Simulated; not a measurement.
# IrHo, a composed functional: a self-consistent calculation at fixed positions

Program: an electronic-structure code (development build), plane waves with its own PAW datasets. The cell is a known structure type with other elements put in, at an estimated volume. It was generated, and needn't be a real material.

## Input

Lengths are in Å, energies in eV and positions fractional. Keys for the starting density, mixing and convergence are left out.

```yaml
crystal:
  lattice:
    - [3.410595, 0.0, 0.0]
    - [0.0, 3.410595, 0.0]
    - [0.0, 0.0, 3.410595]
  atoms:
    - { symbol: Ir, position: [0.5, 0.5, 0.5] }
    - { symbol: Ho, position: [0.0, 0.0, 0.0] }
kpoints:
  mp_grid: { grid: [3, 3, 3], shift: [0, 0, 0] }
magnetization:
  spin_polarized: false
scf:
  occupations: { method: fermi_dirac }
hamiltonian:
  pseudopotentials: { kind: paw }
  xc:
    exchange: pbe
    correlation: pbe
    exx: { coeff: 0.135, omega: 0.313 }
basis:
  ecutwfc: 420
```

## Result

The hybrid ran on the mesh above. Its free energy and density were then corrected to a 5×5×5 mesh, by adding the change that a PBE run showed between the two meshes.

- Free energy: -23252.5926 eV per cell, -11626.2963 eV per atom (its zero depends on the PAW datasets)
- Valence electrons: 38
- Spin: not polarised

Electrons near each atom are the smooth valence density's integral over a sphere (radii in Å: Ir 1.40, Ho 1.40). The spheres may overlap, only waves up to 11 Å⁻¹ are summed, and the values aren't ionic charges.

| Atom | Electrons |
|---|---|
| Ir 1 | 15.92 |
| Ho 2 | 19.04 |

Long-wave Fourier components of the smooth valence density, as its integral over the cell times exp(-iG·r), in electrons:

| h k l | d, Å | Re | Im |
|---|---|---|---|
| 0 0 1 | 3.411 | 3.44 | 0.00 |
| 0 1 0 | 3.411 | 3.44 | 0.00 |
| 1 0 0 | 3.411 | 3.43 | 0.00 |
| 0 1 1 | 2.412 | 19.0 | 0.00 |
| 0 1 -1 | 2.412 | 19.0 | 0.00 |
| 1 0 1 | 2.412 | 19.0 | 0.00 |
| 1 0 -1 | 2.412 | 19.0 | 0.00 |
| 1 1 0 | 2.412 | 19.0 | 0.00 |
| 1 -1 0 | 2.412 | 19.0 | 0.00 |
| 1 1 1 | 1.969 | 3.68 | 0.00 |
| 1 1 -1 | 1.969 | 3.68 | 0.00 |
| 1 -1 1 | 1.969 | 3.69 | 0.00 |
| 1 -1 -1 | 1.969 | 3.69 | 0.00 |
| 0 0 2 | 1.705 | 11.5 | 0.00 |

This state isn't known to be the ground state.
